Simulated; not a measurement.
# In4S4, LC-ωPBE: a self-consistent calculation at fixed positions

Program: an electronic-structure code (development build), plane waves with its own PAW datasets. The cell is a known structure type with other elements put in, then strained and with its atoms displaced. It was generated, and needn't be a real material.

## Input

Lengths are in Å, energies in eV and positions fractional. Keys for the starting density, mixing and convergence are left out.

```yaml
crystal:
  lattice:
    - [1.958881, 3.438143, -0.02564]
    - [-1.961844, 3.439854, -0.020639]
    - [-0.020904, -0.111692, 16.63993]
  atoms:
    - { symbol: In, position: [0.29867, 0.345978, 0.159585] }
    - { symbol: In, position: [0.668462, 0.63275, 0.651719] }
    - { symbol: In, position: [0.355286, 0.317188, 0.342025] }
    - { symbol: In, position: [0.684718, 0.680036, 0.844288] }
    - { symbol: S, position: [0.363117, 0.314561, 0.600714] }
    - { symbol: S, position: [0.673158, 0.644351, 0.099203] }
    - { symbol: S, position: [0.34252, 0.30477, 0.89526] }
    - { symbol: S, position: [0.670992, 0.689094, 0.401332] }
kpoints:
  mp_grid: { grid: [3, 3, 1], shift: [0, 0, 0] }
magnetization:
  spin_polarized: false
scf:
  occupations: { method: fermi_dirac, width: 0.0171 }
hamiltonian:
  pseudopotentials: { kind: paw }
  xc: lc_wpbe
basis:
  ecutwfc: 420
```

## Result

The hybrid ran on the mesh above. Its free energy and density were then corrected to a 5×5×1 mesh, by adding the change that a PBE run showed between the two meshes.

- Free energy: -26001.6508 eV per cell, -3250.2063 eV per atom (its zero depends on the PAW datasets)
- Valence electrons: 76
- k-points at the start of the run: 5
- Spin: not polarised

Electrons near each atom are the smooth valence density's integral over a sphere (radii in Å: In 1.40, S 1.32). The spheres may overlap, only waves up to 11 Å⁻¹ are summed, and the values aren't ionic charges.

| Atom | Electrons |
|---|---|
| In 1 | 11.45 |
| In 2 | 11.50 |
| In 3 | 11.45 |
| In 4 | 11.52 |
| S 5 | 5.50 |
| S 6 | 5.42 |
| S 7 | 5.51 |
| S 8 | 5.42 |

Long-wave Fourier components of the smooth valence density, as its integral over the cell times exp(-iG·r), in electrons:

| h k l | d, Å | Re | Im |
|---|---|---|---|
| 0 0 1 | 16.639 | -0.47 | -0.21 |
| 0 0 2 | 8.319 | -11.7 | -0.05 |
| 0 0 3 | 5.546 | -0.61 | 1.71 |
| 0 0 4 | 4.160 | -38.8 | -0.74 |
| 1 1 0 | 3.439 | -24.3 | -0.14 |
| 0 1 0 | 3.407 | -23.0 | -1.28 |
| 1 0 0 | 3.405 | -22.2 | 0.94 |
| 1 1 -1 | 3.377 | -18.7 | -0.93 |
| 1 1 1 | 3.359 | 14.8 | 0.69 |
| 1 0 -1 | 3.341 | 20.1 | -0.51 |
| 0 1 -1 | 3.341 | 16.5 | 0.87 |
| 0 1 1 | 3.335 | -16.2 | 0.41 |
| 1 0 1 | 3.330 | -15.6 | -0.99 |
| 0 0 5 | 3.328 | 1.43 | -1.14 |

This state isn't known to be the ground state.
